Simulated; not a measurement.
# Ag4Hg2Se4, RPBE: a self-consistent calculation at fixed positions

Program: an electronic-structure code (development build), plane waves with its own PAW datasets. The cell is a known structure type with other elements put in, then strained and with its atoms displaced. It was generated, and needn't be a real material.

## Input

Lengths are in Å, energies in eV and positions fractional. Keys for the starting density, mixing and convergence are left out.

```yaml
crystal:
  lattice:
    - [4.214136, -1.4e-05, 0.053501]
    - [-2.8e-05, 8.613484, -0.070807]
    - [-1.93783, -0.055627, 6.661377]
  atoms:
    - { symbol: Ag, position: [0.597892, 0.116476, 0.396712] }
    - { symbol: Ag, position: [0.434112, 0.665442, 0.103723] }
    - { symbol: Ag, position: [0.381449, 0.844107, 0.613424] }
    - { symbol: Ag, position: [0.599935, 0.334011, 0.897657] }
    - { symbol: Hg, position: [0.033791, 0.011199, 0.014742] }
    - { symbol: Hg, position: [0.043315, 0.476667, 0.482666] }
    - { symbol: Se, position: [0.176565, 0.381414, 0.23643] }
    - { symbol: Se, position: [0.807244, 0.843332, 0.265292] }
    - { symbol: Se, position: [0.8107, 0.624517, 0.768183] }
    - { symbol: Se, position: [0.187041, 0.142514, 0.712814] }
kpoints:
  mp_grid: { grid: [5, 2, 3], shift: [0.0, 0.5, 0.5] }
magnetization:
  spin_polarized: false
scf:
  occupations: { method: fermi_dirac }
  lower_state_search: "off"
hamiltonian:
  pseudopotentials: { kind: paw }
  xc: rpbe
basis:
  ecutwfc: 420
```

## Result

- Free energy: -79949.6103 eV per cell, -7994.9610 eV per atom (its zero depends on the PAW datasets)
- Energy extrapolated to zero smearing: -79949.6087 eV per cell
- Valence electrons: 180
- k-points at the start of the run: 15
- Spin: not polarised

Electrons near each atom are the smooth valence density's integral over a sphere (radii in Å: Ag 1.40, Hg 1.40, Se 1.40). The spheres may overlap, only waves up to 11 Å⁻¹ are summed, and the values aren't ionic charges.

| Atom | Electrons |
|---|---|
| Ag 1 | 17.87 |
| Ag 2 | 18.08 |
| Ag 3 | 17.88 |
| Ag 4 | 17.95 |
| Hg 5 | 18.52 |
| Hg 6 | 18.87 |
| Se 7 | 15.48 |
| Se 8 | 15.13 |
| Se 9 | 14.91 |
| Se 10 | 14.99 |

Long-wave Fourier components of the smooth valence density, as its integral over the cell times exp(-iG·r), in electrons:

| h k l | d, Å | Re | Im |
|---|---|---|---|
| 0 1 0 | 8.613 | 1.34 | 0.06 |
| 0 0 1 | 6.685 | -1.12 | -3.21 |
| 0 1 -1 | 5.324 | -5.40 | 1.19 |
| 0 1 1 | 5.239 | 2.77 | 1.41 |
| 0 2 0 | 4.306 | 4.42 | 0.49 |
| 1 0 0 | 4.061 | 0.14 | -5.38 |
| 1 0 -1 | 3.974 | -5.07 | 8.16 |
| 1 -1 0 | 3.680 | 4.97 | 5.27 |
| 1 1 0 | 3.667 | -12.3 | -6.30 |
| 0 2 -1 | 3.648 | -21.6 | 2.60 |
| 1 1 -1 | 3.616 | 9.78 | -12.9 |
| 1 -1 -1 | 3.601 | 2.87 | -7.47 |
| 0 2 1 | 3.593 | 8.29 | -9.45 |
| 0 0 2 | 3.342 | -5.10 | -2.32 |

This state isn't known to be the ground state.
